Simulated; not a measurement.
# Ni6Sn3Mn3, BLYP: a self-consistent calculation at fixed positions

Program: an electronic-structure code (development build), plane waves with its own PAW datasets. The cell is a slab in vacuum. It was generated, and needn't be a real material.

## Input

Lengths are in Å, energies in eV and positions fractional. Keys for the starting density, mixing and convergence are left out.

```yaml
crystal:
  lattice:
    - [4.402046, 0.0, 0.0]
    - [1.99823, -3.700205, 0.0]
    - [0.0, 0.0, 26.72890618]
  atoms:
    - { symbol: Ni, position: [0.416769, 0.421895, 0.38353798] }
    - { symbol: Ni, position: [0.782383, 0.805354, 0.5064348] }
    - { symbol: Ni, position: [0.13452, 0.250401, 0.63761207] }
    - { symbol: Ni, position: [0.817688, 0.738206, 0.31800778] }
    - { symbol: Ni, position: [0.063201, 0.213751, 0.44584166] }
    - { symbol: Ni, position: [0.476858, 0.408405, 0.56411556] }
    - { symbol: Sn, position: [0.711517, 0.813022, 0.4180224] }
    - { symbol: Sn, position: [0.096163, 0.097586, 0.53491679] }
    - { symbol: Sn, position: [0.435754, 0.52159, 0.68199223] }
    - { symbol: Mn, position: [0.055951, 0.230637, 0.35666114] }
    - { symbol: Mn, position: [0.453845, 0.601011, 0.48852681] }
    - { symbol: Mn, position: [0.868815, 0.779229, 0.62213816] }
kpoints:
  mp_grid: { grid: [5, 5, 1], shift: [0.0, 0.0, 0.0] }
magnetization:
  spin_polarized: false
scf:
  occupations: { method: fermi_dirac }
  lower_state_search: "off"
hamiltonian:
  pseudopotentials: { kind: paw }
  xc: blyp
efield:
  axis: 3
  dipole_correction: true
basis:
  ecutwfc: 420
```

## Result

- Free energy: -64920.2609 eV per cell, -5410.0217 eV per atom (its zero depends on the PAW datasets)
- Energy extrapolated to zero smearing: -64919.8464 eV per cell
- Valence electrons: 195
- k-points at the start of the run: 13
- Spin: not polarised

Electrons near each atom are the smooth valence density's integral over a sphere (radii in Å: Ni 1.38, Sn 1.40, Mn 1.40). The spheres may overlap, only waves up to 11 Å⁻¹ are summed, and the values aren't ionic charges.

| Atom | Electrons |
|---|---|
| Ni 1 | 17.74 |
| Ni 2 | 18.22 |
| Ni 3 | 17.94 |
| Ni 4 | 17.36 |
| Ni 5 | 18.00 |
| Ni 6 | 17.82 |
| Sn 7 | 12.67 |
| Sn 8 | 12.75 |
| Sn 9 | 12.23 |
| Mn 10 | 14.67 |
| Mn 11 | 15.28 |
| Mn 12 | 14.59 |

Long-wave Fourier components of the smooth valence density, as its integral over the cell times exp(-iG·r), in electrons:

| h k l | d, Å | Re | Im |
|---|---|---|---|
| 0 0 1 | 26.729 | -150 | -6.48 |
| 0 0 2 | 13.364 | 53.2 | 7.79 |
| 0 0 3 | 8.910 | 19.5 | -3.83 |
| 0 0 4 | 6.682 | -27.8 | -0.55 |
| 0 0 5 | 5.346 | -4.97 | 1.26 |
| 0 0 6 | 4.455 | 30.7 | -0.09 |
| 1 0 0 | 3.873 | 9.69 | 2.90 |
| 1 0 1 | 3.833 | 8.95 | -8.78 |
| 1 0 -1 | 3.833 | -19.4 | 5.63 |
| 0 0 7 | 3.818 | -27.3 | 2.57 |
| 1 0 2 | 3.720 | -15.9 | 4.45 |
| 1 0 -2 | 3.720 | 5.72 | -2.58 |
| 0 1 0 | 3.700 | -22.3 | -4.25 |
| 1 1 0 | 3.692 | -16.8 | -0.14 |

This state isn't known to be the ground state.
